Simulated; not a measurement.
# Hg4Ag7I8S4, a composed functional: a self-consistent calculation at fixed positions

Program: an electronic-structure code (development build), plane waves with its own PAW datasets. The cell is a crystal's, with a point defect. It was generated, and needn't be a real material.

## Input

Lengths are in Å, energies in eV and positions fractional. Keys for the starting density, mixing and convergence are left out.

```yaml
crystal:
  lattice:
    - [-0.000512, 7.47863, -0.001138]
    - [6.938402, -3.738707, -7.085402]
    - [-6.938363, 3.740871, -7.086502]
  atoms:
    - { symbol: Hg, position: [0.044353, 0.054659, 0.017338] }
    - { symbol: Hg, position: [0.023888, 0.538233, 0.552325] }
    - { symbol: Hg, position: [0.995906, 0.303711, 0.292513] }
    - { symbol: Hg, position: [0.005749, 0.774124, 0.782406] }
    - { symbol: Ag, position: [0.505501, 0.945607, 0.271094] }
    - { symbol: Ag, position: [0.472729, 0.449246, 0.787932] }
    - { symbol: Ag, position: [0.512502, 0.045146, 0.717651] }
    - { symbol: Ag, position: [0.831348, 0.770584, 0.473928] }
    - { symbol: Ag, position: [0.863951, 0.297059, 0.957914] }
    - { symbol: Ag, position: [0.18098, 0.697122, 0.009786] }
    - { symbol: Ag, position: [0.163884, 0.196059, 0.5473] }
    - { symbol: I, position: [0.427112, 0.311877, 0.985847] }
    - { symbol: I, position: [0.451528, 0.820644, 0.517616] }
    - { symbol: I, position: [0.556783, 0.75446, 0.079479] }
    - { symbol: I, position: [0.571281, 0.250013, 0.570327] }
    - { symbol: I, position: [0.151413, 0.014134, 0.317537] }
    - { symbol: I, position: [0.15706, 0.524573, 0.808235] }
    - { symbol: I, position: [0.858816, 0.56333, 0.273871] }
    - { symbol: I, position: [0.876577, 0.061733, 0.765563] }
    - { symbol: S, position: [0.780224, 0.176275, 0.168777] }
    - { symbol: S, position: [0.749072, 0.678903, 0.687807] }
    - { symbol: S, position: [0.263074, 0.4402, 0.412568] }
    - { symbol: S, position: [0.200085, 0.929792, 0.921336] }
kpoints:
  mp_grid: { grid: [3, 2, 2], shift: [0.0, 0.5, 0.5] }
magnetization:
  spin_polarized: false
scf:
  occupations: { method: fermi_dirac }
  lower_state_search: "off"
hamiltonian:
  pseudopotentials: { kind: paw }
  xc:
    exchange: { pbe: { weight: 1.0, kappa: 0.681, mu: 0.227 } }
    correlation: pbe
basis:
  ecutwfc: 420
```

## Result

- Free energy: -172176.6749 eV per cell, -7485.9424 eV per atom (its zero depends on the PAW datasets)
- Energy extrapolated to zero smearing: -172176.5187 eV per cell
- Valence electrons: 373
- k-points at the start of the run: 6
- Spin: not polarised

Electrons near each atom are the smooth valence density's integral over a sphere (radii in Å: Hg 1.40, Ag 1.40, I 1.40, S 1.32). The spheres may overlap, only waves up to 11 Å⁻¹ are summed, and the values aren't ionic charges.

| Atom | Electrons |
|---|---|
| Hg 1 | 18.84 |
| Hg 2 | 18.49 |
| Hg 3 | 18.49 |
| Hg 4 | 18.59 |
| Ag 5 | 17.97 |
| Ag 6 | 18.10 |
| Ag 7 | 18.01 |
| Ag 8 | 18.01 |
| Ag 9 | 17.94 |
| Ag 10 | 17.93 |
| Ag 11 | 17.94 |
| I 12 | 15.13 |
| I 13 | 15.06 |
| I 14 | 15.06 |
| I 15 | 15.10 |
| I 16 | 15.06 |
| I 17 | 15.14 |
| I 18 | 15.04 |
| I 19 | 15.10 |
| S 20 | 5.28 |
| S 21 | 5.33 |
| S 22 | 5.15 |
| S 23 | 5.78 |

Long-wave Fourier components of the smooth valence density, as its integral over the cell times exp(-iG·r), in electrons:

| h k l | d, Å | Re | Im |
|---|---|---|---|
| 0 1 0 | 9.915 | 11.9 | -3.81 |
| 0 0 1 | 9.915 | -3.01 | 30.5 |
| 0 1 1 | 7.086 | 2.30 | -19.0 |
| 0 1 -1 | 6.938 | -6.38 | 8.73 |
| 1 0 1 | 6.615 | 11.8 | -19.5 |
| 1 -1 0 | 6.613 | -17.2 | 2.37 |
| 1 -1 1 | 6.584 | 16.1 | 20.6 |
| 1 0 0 | 6.583 | 38.6 | -12.9 |
| 0 2 0 | 4.957 | -15.7 | -4.19 |
| 0 0 2 | 4.957 | 9.82 | 13.0 |
| 1 0 2 | 4.824 | 18.1 | 10.7 |
| 1 1 1 | 4.824 | -3.85 | 32.5 |
| 1 -2 0 | 4.823 | 2.57 | 20.6 |
| 1 -1 -1 | 4.822 | -13.7 | 3.60 |

This state isn't known to be the ground state.
